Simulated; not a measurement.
# F6NdRb2Bi, r2SCAN: a self-consistent calculation at fixed positions

Program: an electronic-structure code (development build), plane waves with its own PAW datasets. The cell is a known structure type with other elements put in, at an estimated volume. It was generated, and needn't be a real material.

## Input

Lengths are in Å, energies in eV and positions fractional. Keys for the starting density, mixing and convergence are left out.

```yaml
crystal:
  lattice:
    - [0.0, 4.65381909, 4.65381909]
    - [4.65381909, 0.0, 4.65381909]
    - [4.65381909, 4.65381909, 0.0]
  atoms:
    - { symbol: F, position: [0.765, 0.235, 0.235] }
    - { symbol: F, position: [0.235, 0.765, 0.235] }
    - { symbol: F, position: [0.235, 0.765, 0.765] }
    - { symbol: F, position: [0.765, 0.235, 0.765] }
    - { symbol: F, position: [0.235, 0.235, 0.765] }
    - { symbol: F, position: [0.765, 0.765, 0.235] }
    - { symbol: Nd, position: [0.5, 0.5, 0.5] }
    - { symbol: Rb, position: [0.25, 0.25, 0.25] }
    - { symbol: Rb, position: [0.75, 0.75, 0.75] }
    - { symbol: Bi, position: [0.0, 0.0, 0.0] }
kpoints:
  mp_grid: { grid: [4, 4, 4], shift: [0.0, 0.0, 0.0] }
magnetization:
  spin_polarized: false
scf:
  occupations: { method: fermi_dirac }
  lower_state_search: standard
hamiltonian:
  pseudopotentials: { kind: paw }
  xc: r2scan
basis:
  ecutwfc: 500
```

## Result

- Free energy: -31176.4002 eV per cell, -3117.6400 eV per atom (its zero depends on the PAW datasets)
- Energy extrapolated to zero smearing: -31176.1607 eV per cell
- Valence electrons: 89
- k-points at the start of the run: 36 (the crystal's symmetry wasn't imposed)
- Spin: not polarised

Electrons near each atom are the smooth valence density's integral over a sphere (radii in Å: F 0.96, Nd 1.40, Rb 1.40, Bi 1.40). The spheres may overlap, only waves up to 11 Å⁻¹ are summed, and the values aren't ionic charges.

| Atom | Electrons |
|---|---|
| F 1 | 6.74 |
| F 2 | 6.74 |
| F 3 | 6.74 |
| F 4 | 6.74 |
| F 5 | 6.74 |
| F 6 | 6.74 |
| Nd 7 | 11.56 |
| Rb 8 | 7.45 |
| Rb 9 | 7.45 |
| Bi 10 | 12.85 |

Long-wave Fourier components of the smooth valence density, as its integral over the cell times exp(-iG·r), in electrons:

| h k l | d, Å | Re | Im |
|---|---|---|---|
| 0 0 1 | 5.374 | 4.86 | 0.00 |
| 0 1 0 | 5.374 | 4.86 | 0.00 |
| 1 0 0 | 5.374 | 4.86 | 0.00 |
| 1 1 1 | 5.374 | 4.86 | 0.00 |
| 0 1 1 | 4.654 | 21.4 | 0.00 |
| 1 0 1 | 4.654 | 21.4 | 0.00 |
| 1 1 0 | 4.654 | 21.4 | 0.00 |
| 0 1 -1 | 3.291 | 14.1 | 0.00 |
| 1 0 -1 | 3.291 | 14.1 | 0.00 |
| 1 1 2 | 3.291 | 14.1 | 0.00 |
| 1 2 1 | 3.291 | 14.1 | 0.00 |
| 1 -1 0 | 3.291 | 14.1 | 0.00 |
| 2 1 1 | 3.291 | 14.1 | 0.00 |
| 0 1 2 | 2.806 | 0.15 | 0.00 |

This state isn't known to be the ground state.
